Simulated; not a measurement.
# Ag2S6Ta2, Hartree-Fock: a self-consistent calculation at fixed positions

Program: an electronic-structure code (development build), plane waves with its own PAW datasets. The cell matches entry 1509527 of the Crystallography Open Database, at 1.048 times its volume per atom.

## Input

Lengths are in Å, energies in eV and positions fractional. Keys for the starting density, mixing and convergence are left out.

```yaml
crystal:
  lattice:
    - [3.428377, 0.0, 0.0]
    - [1.714188, -7.14053, 0.0]
    - [0.0, 0.0, -7.869981]
  atoms:
    - { symbol: Ag, position: [0.998, 0.004, 0.75] }
    - { symbol: Ag, position: [0.002, 0.996, 0.25] }
    - { symbol: S, position: [0.893, 0.214, 0.015] }
    - { symbol: S, position: [0.107, 0.786, 0.515] }
    - { symbol: S, position: [0.675, 0.65, 0.836] }
    - { symbol: S, position: [0.325, 0.35, 0.336] }
    - { symbol: Ta, position: [0.2621, 0.4758, 0.012] }
    - { symbol: Ta, position: [0.7379, 0.5242, 0.512] }
    - { symbol: S, position: [0.668, 0.664, 0.186] }
    - { symbol: S, position: [0.332, 0.336, 0.686] }
kpoints:
  mp_grid: { grid: [3, 2, 1], shift: [0, 0, 0] }
magnetization:
  spin_polarized: false
scf:
  occupations: { method: fermi_dirac }
hamiltonian:
  pseudopotentials: { kind: paw }
  xc: hf
basis:
  ecutwfc: 420
```

## Result

The hybrid ran on the mesh above. Its free energy and density were then corrected to a 5×3×3 mesh, by adding the change that a PBE run showed between the two meshes.

- Free energy: -40013.1198 eV per cell, -4001.3120 eV per atom (its zero depends on the PAW datasets)
- Valence electrons: 100
- k-points at the start of the run: 4
- Spin: not polarised

Electrons near each atom are the smooth valence density's integral over a sphere (radii in Å: Ag 1.40, S 1.32, Ta 1.40). The spheres may overlap, only waves up to 11 Å⁻¹ are summed, and the values aren't ionic charges.

| Atom | Electrons |
|---|---|
| Ag 1 | 18.02 |
| Ag 2 | 18.02 |
| S 3 | 5.59 |
| S 4 | 5.59 |
| S 5 | 5.52 |
| S 6 | 5.52 |
| Ta 7 | 10.81 |
| Ta 8 | 10.81 |
| S 9 | 5.48 |
| S 10 | 5.48 |

Long-wave Fourier components of the smooth valence density, as its integral over the cell times exp(-iG·r), in electrons:

| h k l | d, Å | Re | Im |
|---|---|---|---|
| 0 1 0 | 7.141 | 3.88 | 0.00 |
| 0 1 1 | 5.288 | 0.63 | -5.06 |
| 0 1 -1 | 5.288 | -0.63 | -5.06 |
| 0 0 2 | 3.935 | -14.8 | -2.65 |
| 0 2 0 | 3.570 | 31.2 | 0.00 |
| 0 1 2 | 3.446 | -36.4 | 0.90 |
| 0 1 -2 | 3.446 | -36.4 | -0.90 |
| 1 1 0 | 3.334 | 25.2 | 0.00 |
| 1 0 0 | 3.334 | 25.2 | 0.00 |
| 0 2 1 | 3.251 | 1.41 | -3.47 |
| 0 2 -1 | 3.251 | -1.41 | -3.47 |
| 1 0 1 | 3.070 | -0.77 | -4.97 |
| 1 0 -1 | 3.070 | 0.77 | -4.97 |
| 1 1 1 | 3.070 | 0.77 | 4.98 |

This state isn't known to be the ground state.
